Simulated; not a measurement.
# Mn12O16Pb, a composed functional: a self-consistent calculation at fixed positions

Program: an electronic-structure code (development build), plane waves with its own PAW datasets. The cell is a crystal's, with a point defect. It was generated, and needn't be a real material.

## Input

Lengths are in Å, energies in eV and positions fractional. Keys for the starting density, mixing and convergence are left out.

```yaml
crystal:
  lattice:
    - [-8.572854, 0.002492, 9.920817]
    - [4.292508, -4.268625, 4.964587]
    - [4.302209, 4.290519, 4.975127]
  atoms:
    - { symbol: Mn, position: [0.00336, 0.00414, 0.989623] }
    - { symbol: Mn, position: [0.502052, 0.502863, 0.487098] }
    - { symbol: Mn, position: [0.124707, 0.622419, 0.629064] }
    - { symbol: Mn, position: [0.626141, 0.123002, 0.133081] }
    - { symbol: Mn, position: [0.310248, 0.06694, 0.559752] }
    - { symbol: Mn, position: [0.81301, 0.563384, 0.061075] }
    - { symbol: Mn, position: [0.063779, 0.316751, 0.316366] }
    - { symbol: Mn, position: [0.559737, 0.808357, 0.812923] }
    - { symbol: Mn, position: [0.308007, 0.562717, 0.0716] }
    - { symbol: Mn, position: [0.812947, 0.069627, 0.550663] }
    - { symbol: Mn, position: [0.311413, 0.068825, 0.059035] }
    - { symbol: Mn, position: [0.813532, 0.560396, 0.563625] }
    - { symbol: O, position: [0.196255, 0.92584, 0.460662] }
    - { symbol: O, position: [0.695561, 0.434348, 0.956841] }
    - { symbol: O, position: [0.450216, 0.688994, 0.686038] }
    - { symbol: O, position: [0.953431, 0.189273, 0.191621] }
    - { symbol: O, position: [0.200189, 0.454484, 0.931753] }
    - { symbol: O, position: [0.698903, 0.956686, 0.436648] }
    - { symbol: O, position: [0.186252, 0.948237, 0.94932] }
    - { symbol: O, position: [0.688942, 0.443452, 0.457563] }
    - { symbol: O, position: [0.431595, 0.191474, 0.661204] }
    - { symbol: O, position: [0.932257, 0.697419, 0.164085] }
    - { symbol: O, position: [0.439217, 0.173363, 0.173867] }
    - { symbol: O, position: [0.940893, 0.67489, 0.66825] }
    - { symbol: O, position: [0.429852, 0.670768, 0.194596] }
    - { symbol: O, position: [0.928714, 0.162172, 0.693959] }
    - { symbol: O, position: [0.172687, 0.431133, 0.441135] }
    - { symbol: O, position: [0.66902, 0.935128, 0.942583] }
    - { symbol: Pb, position: [0.318715, 0.537777, 0.715981] }
kpoints:
  mp_grid: { grid: [2, 3, 3], shift: [0.5, 0.0, 0.0] }
magnetization:
  spin_polarized: false
scf:
  occupations: { method: gaussian, width: 0.0142 }
  lower_state_search: "off"
hamiltonian:
  pseudopotentials: { kind: paw }
  xc:
    exchange: { pbe: { weight: 1.0, kappa: 0.82, mu: 0.2361 } }
    correlation: pbe
basis:
  ecutwfc: 420
```

## Result

- Free energy: -67805.5565 eV per cell, -2338.1226 eV per atom (its zero depends on the PAW datasets)
- Energy extrapolated to zero smearing: -67805.5483 eV per cell
- Valence electrons: 290
- k-points at the start of the run: 9
- Spin: not polarised

Electrons near each atom are the smooth valence density's integral over a sphere (radii in Å: Mn 1.40, O 0.95, Pb 1.40). The spheres may overlap, only waves up to 11 Å⁻¹ are summed, and the values aren't ionic charges.

| Atom | Electrons |
|---|---|
| Mn 1 | 13.49 |
| Mn 2 | 13.60 |
| Mn 3 | 13.68 |
| Mn 4 | 13.48 |
| Mn 5 | 13.53 |
| Mn 6 | 13.49 |
| Mn 7 | 13.53 |
| Mn 8 | 13.50 |
| Mn 9 | 13.64 |
| Mn 10 | 13.52 |
| Mn 11 | 13.52 |
| Mn 12 | 13.49 |
| O 13 | 5.31 |
| O 14 | 5.30 |
| O 15 | 5.45 |
| O 16 | 5.30 |
| O 17 | 5.47 |
| O 18 | 5.32 |
| O 19 | 5.31 |
| O 20 | 5.31 |
| O 21 | 5.31 |
| O 22 | 5.30 |
| O 23 | 5.30 |
| O 24 | 5.31 |
| O 25 | 5.31 |
| O 26 | 5.31 |
| O 27 | 5.32 |
| O 28 | 5.29 |
| Pb 29 | 12.12 |

Long-wave Fourier components of the smooth valence density, as its integral over the cell times exp(-iG·r), in electrons:

| h k l | d, Å | Re | Im |
|---|---|---|---|
| 1 0 0 | 12.974 | -4.85 | -13.0 |
| 0 0 1 | 7.160 | -4.35 | 10.4 |
| 0 1 0 | 7.138 | -12.6 | 1.68 |
| 0 1 1 | 6.501 | -11.9 | 1.72 |
| 1 0 1 | 6.491 | 1.00 | -12.5 |
| 2 0 0 | 6.487 | -19.4 | 18.9 |
| 1 1 0 | 6.475 | -4.02 | -2.53 |
| 1 1 1 | 6.181 | -8.95 | 4.33 |
| 1 0 -1 | 6.068 | -10.0 | 3.74 |
| 1 -1 0 | 6.054 | 1.80 | 11.9 |
| 1 -1 -1 | 5.502 | 9.48 | -5.54 |
| 2 0 1 | 5.010 | -5.92 | -8.41 |
| 2 1 0 | 5.003 | 6.00 | -7.47 |
| 2 1 1 | 4.965 | 9.74 | 7.64 |

This state isn't known to be the ground state.
